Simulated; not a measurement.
# H2Y, PBE: a self-consistent calculation at fixed positions

Program: an electronic-structure code (development build), plane waves with its own PAW datasets. The cell is strained, with displaced atoms. It was generated, and needn't be a real material.

## Input

Lengths are in Å, energies in eV and positions fractional. Keys for the starting density, mixing and convergence are left out.

```yaml
crystal:
  lattice:
    - [-0.001746, 2.591666, 2.582357]
    - [2.578356, 0.000221, 2.58039]
    - [2.57588, 2.587223, 0.002696]
  atoms:
    - { symbol: H, position: [0.262568, 0.270338, 0.226193] }
    - { symbol: H, position: [0.761939, 0.727963, 0.757058] }
    - { symbol: "Y", position: [0.019109, 0.003029, 0.988766] }
kpoints:
  mp_grid: { grid: [6, 6, 6], shift: [0.5, 0.0, 0.5] }
magnetization:
  spin_polarized: false
scf:
  occupations: { method: fermi_dirac }
  lower_state_search: "off"
hamiltonian:
  pseudopotentials: { kind: paw }
  xc: pbe
basis:
  ecutwfc: 420
```

## Result

- Free energy: -3882.5276 eV per cell, -1294.1759 eV per atom (its zero depends on the PAW datasets)
- Energy extrapolated to zero smearing: -3882.5129 eV per cell
- Valence electrons: 13
- k-points at the start of the run: 108
- Spin: not polarised

Electrons near each atom are the smooth valence density's integral over a sphere (radii in Å: H 0.66, Y 1.40). The spheres may overlap, only waves up to 11 Å⁻¹ are summed, and the values aren't ionic charges.

| Atom | Electrons |
|---|---|
| H 1 | 0.70 |
| H 2 | 0.70 |
| Y 3 | 8.93 |

Long-wave Fourier components of the smooth valence density, as the integral over the cell of the density times exp(-iG·r), in electrons:

| h k l | d, Å | Re | Im |
|---|---|---|---|
| 1 0 0 | 2.985 | 5.14 | -0.62 |
| 1 1 1 | 2.982 | 5.23 | -0.35 |
| 0 1 0 | 2.982 | 4.97 | -0.10 |
| 0 0 1 | 2.978 | 5.31 | 0.37 |
| 1 0 1 | 2.589 | 3.07 | -0.19 |
| 1 1 0 | 2.580 | 3.02 | -0.52 |
| 0 1 1 | 2.578 | 3.04 | 0.15 |
| 2 1 1 | 1.829 | 3.15 | -0.52 |
| 1 -1 0 | 1.828 | 3.17 | -0.30 |
| 0 1 -1 | 1.826 | 3.15 | -0.25 |
| 1 1 2 | 1.825 | 3.18 | 0.03 |
| 1 2 1 | 1.824 | 3.16 | -0.21 |
| 1 0 -1 | 1.823 | 3.13 | -0.55 |
| 2 0 1 | 1.562 | 1.38 | -0.24 |

This state isn't known to be the ground state.
